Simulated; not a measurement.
# Cl2Cr4O8, PBE +U: a self-consistent calculation at fixed positions

Program: an electronic-structure code (development build), plane waves with its own PAW datasets. The cell is a known structure type with other elements put in, at an estimated volume. It was generated, and needn't be a real material.

## Input

Lengths are in Å, energies in eV and positions fractional. Keys for the starting density, mixing and convergence are left out.

```yaml
crystal:
  lattice:
    - [0.0, 4.43442297, 4.43442297]
    - [4.43442297, 0.0, 4.43442297]
    - [4.43442297, 4.43442297, 0.0]
  atoms:
    - { symbol: Cl, position: [0.125, 0.125, 0.125] }
    - { symbol: Cl, position: [0.875, 0.875, 0.875] }
    - { symbol: Cr, position: [0.5, 0.5, 0.5], spin: 3.0 }
    - { symbol: Cr, position: [0.0, 0.5, 0.5], spin: 3.0 }
    - { symbol: Cr, position: [0.5, 0.5, 0.0], spin: 3.0 }
    - { symbol: Cr, position: [0.5, 0.0, 0.5], spin: 3.0 }
    - { symbol: O, position: [0.2615, 0.2615, 0.2615] }
    - { symbol: O, position: [0.2845, 0.7385, 0.7385] }
    - { symbol: O, position: [0.2615, 0.2615, 0.7155] }
    - { symbol: O, position: [0.7385, 0.2845, 0.7385] }
    - { symbol: O, position: [0.7155, 0.2615, 0.2615] }
    - { symbol: O, position: [0.7385, 0.7385, 0.7385] }
    - { symbol: O, position: [0.2615, 0.7155, 0.2615] }
    - { symbol: O, position: [0.7385, 0.7385, 0.2845] }
kpoints:
  mp_grid: { grid: [4, 4, 4], shift: [0.0, 0.0, 0.0] }
magnetization:
  spin_polarized: true
scf:
  occupations: { method: cold, width: 0.0559 }
hamiltonian:
  pseudopotentials: { kind: paw }
  xc: pbe
  hubbard:
    projectors: all-electron-ortho-atomic
    sites: [{ species: Cr, l: d, u_eff: 5.35 }]
basis:
  ecutwfc: 420
```

## Result

- Free energy: -20188.4005 eV per cell, -1442.0286 eV per atom (its zero depends on the PAW datasets)
- Energy extrapolated to zero smearing: -20188.4037 eV per cell
- Valence electrons: 118
- k-points at the start of the run: 36 (the crystal's symmetry wasn't imposed)
- Spin: collinear
- Total spin moment of the cell: about 12.0 μB

Electrons near each atom are the smooth valence density's integral over a sphere (radii in Å: Cl 1.28, Cr 1.40, O 0.95). The spheres may overlap, only waves up to 11 Å⁻¹ are summed, and the values aren't ionic charges. The spin moments are the program's own, from other spheres that don't overlap.

| Atom | Electrons | Spin moment, μB |
|---|---|---|
| Cl 1 | 6.00 | 0.87 |
| Cl 2 | 6.02 | -0.87 |
| Cr 3 | 13.27 | 2.75 |
| Cr 4 | 13.27 | 2.75 |
| Cr 5 | 13.27 | 2.75 |
| Cr 6 | 13.27 | 2.75 |
| O 7 | 5.59 | 0.12 |
| O 8 | 5.59 | -0.38 |
| O 9 | 5.59 | 0.12 |
| O 10 | 5.59 | -0.38 |
| O 11 | 5.59 | 0.12 |
| O 12 | 5.59 | -0.38 |
| O 13 | 5.59 | 0.12 |
| O 14 | 5.59 | -0.38 |

Long-wave Fourier components of the smooth valence density, as its integral over the cell times exp(-iG·r), in electrons:

| h k l | d, Å | Re | Im |
|---|---|---|---|
| 0 0 1 | 5.120 | -20.6 | 0.02 |
| 0 1 0 | 5.120 | -20.6 | 0.02 |
| 1 0 0 | 5.120 | -20.6 | 0.02 |
| 1 1 1 | 5.120 | 20.6 | 0.02 |
| 0 1 -1 | 3.136 | 7.77 | 0.00 |
| 1 0 -1 | 3.136 | 7.77 | 0.00 |
| 1 1 2 | 3.136 | -7.77 | 0.00 |
| 1 -1 0 | 3.136 | 7.77 | 0.00 |
| 1 2 1 | 3.136 | -7.77 | 0.00 |
| 2 1 1 | 3.136 | -7.77 | 0.00 |
| 0 1 2 | 2.674 | -19.8 | 0.00 |
| 0 2 1 | 2.674 | -19.8 | 0.00 |
| 1 0 2 | 2.674 | -19.8 | 0.00 |
| 1 1 -1 | 2.674 | 19.8 | 0.00 |

This state isn't known to be the ground state.
